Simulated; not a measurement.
# F4V2, PBE +U: a self-consistent calculation at fixed positions

Program: an electronic-structure code (development build), plane waves with its own PAW datasets. The cell matches entry 1536149 of the Crystallography Open Database, at 0.979 times its volume per atom.

## Input

Lengths are in Å, energies in eV and positions fractional. Keys for the starting density, mixing and convergence are left out.

```yaml
crystal:
  lattice:
    - [4.76859135, 0.0, 0.0]
    - [0.0, 4.76859135, 0.0]
    - [0.0, 0.0, 3.21182449]
  atoms:
    - { symbol: F, position: [0.305, 0.305, 0.0] }
    - { symbol: F, position: [0.195, 0.805, 0.5] }
    - { symbol: F, position: [0.695, 0.695, 0.0] }
    - { symbol: F, position: [0.805, 0.195, 0.5] }
    - { symbol: V, position: [0.0, 0.0, 0.0] }
    - { symbol: V, position: [0.5, 0.5, 0.5] }
kpoints:
  mp_grid: { grid: [4, 4, 6], shift: [0.0, 0.0, 0.5] }
magnetization:
  spin_polarized: true
scf:
  occupations: { method: fermi_dirac, width: 0.1463 }
hamiltonian:
  pseudopotentials: { kind: paw }
  xc: pbe
  hubbard:
    projectors: all-electron-ortho-atomic
    sites: [{ species: V, l: d, u_eff: 5.88 }]
basis:
  ecutwfc: 420
```

## Result

- Free energy: -9058.9625 eV per cell, -1509.8271 eV per atom (its zero depends on the PAW datasets)
- Energy extrapolated to zero smearing: -9058.9625 eV per cell
- Valence electrons: 54
- k-points at the start of the run: 48 (the crystal's symmetry wasn't imposed)
- Spin: collinear
- Total spin moment of the cell: about 0.0 μB

Electrons near each atom are the smooth valence density's integral over a sphere (radii in Å: F 0.96, V 1.40). The spheres may overlap, only waves up to 11 Å⁻¹ are summed, and the values aren't ionic charges. The spin moments are the program's own, from other spheres that don't overlap.

| Atom | Electrons | Spin moment, μB |
|---|---|---|
| F 1 | 6.79 | 0.01 |
| F 2 | 6.79 | -0.01 |
| F 3 | 6.79 | 0.01 |
| F 4 | 6.79 | -0.01 |
| V 5 | 12.28 | -2.25 |
| V 6 | 12.28 | 2.25 |

Long-wave Fourier components of the smooth valence density, as its integral over the cell times exp(-iG·r), in electrons:

| h k l | d, Å | Re | Im |
|---|---|---|---|
| 1 1 0 | 3.372 | 20.5 | 0.00 |
| 1 -1 0 | 3.372 | 20.5 | 0.00 |
| 0 1 1 | 2.664 | 8.43 | 0.00 |
| 0 1 -1 | 2.664 | 8.43 | 0.00 |
| 1 0 1 | 2.664 | 8.43 | 0.00 |
| 1 0 -1 | 2.664 | 8.43 | 0.00 |
| 0 2 0 | 2.384 | -0.50 | 0.00 |
| 2 0 0 | 2.384 | -0.50 | 0.00 |
| 1 1 1 | 2.326 | -16.4 | 0.00 |
| 1 1 -1 | 2.326 | -16.4 | 0.00 |
| 1 -1 1 | 2.326 | 16.4 | 0.00 |
| 1 -1 -1 | 2.326 | 16.4 | 0.00 |
| 1 2 0 | 2.133 | 10.3 | 0.00 |
| 1 -2 0 | 2.133 | -10.3 | 0.00 |

This state isn't known to be the ground state.
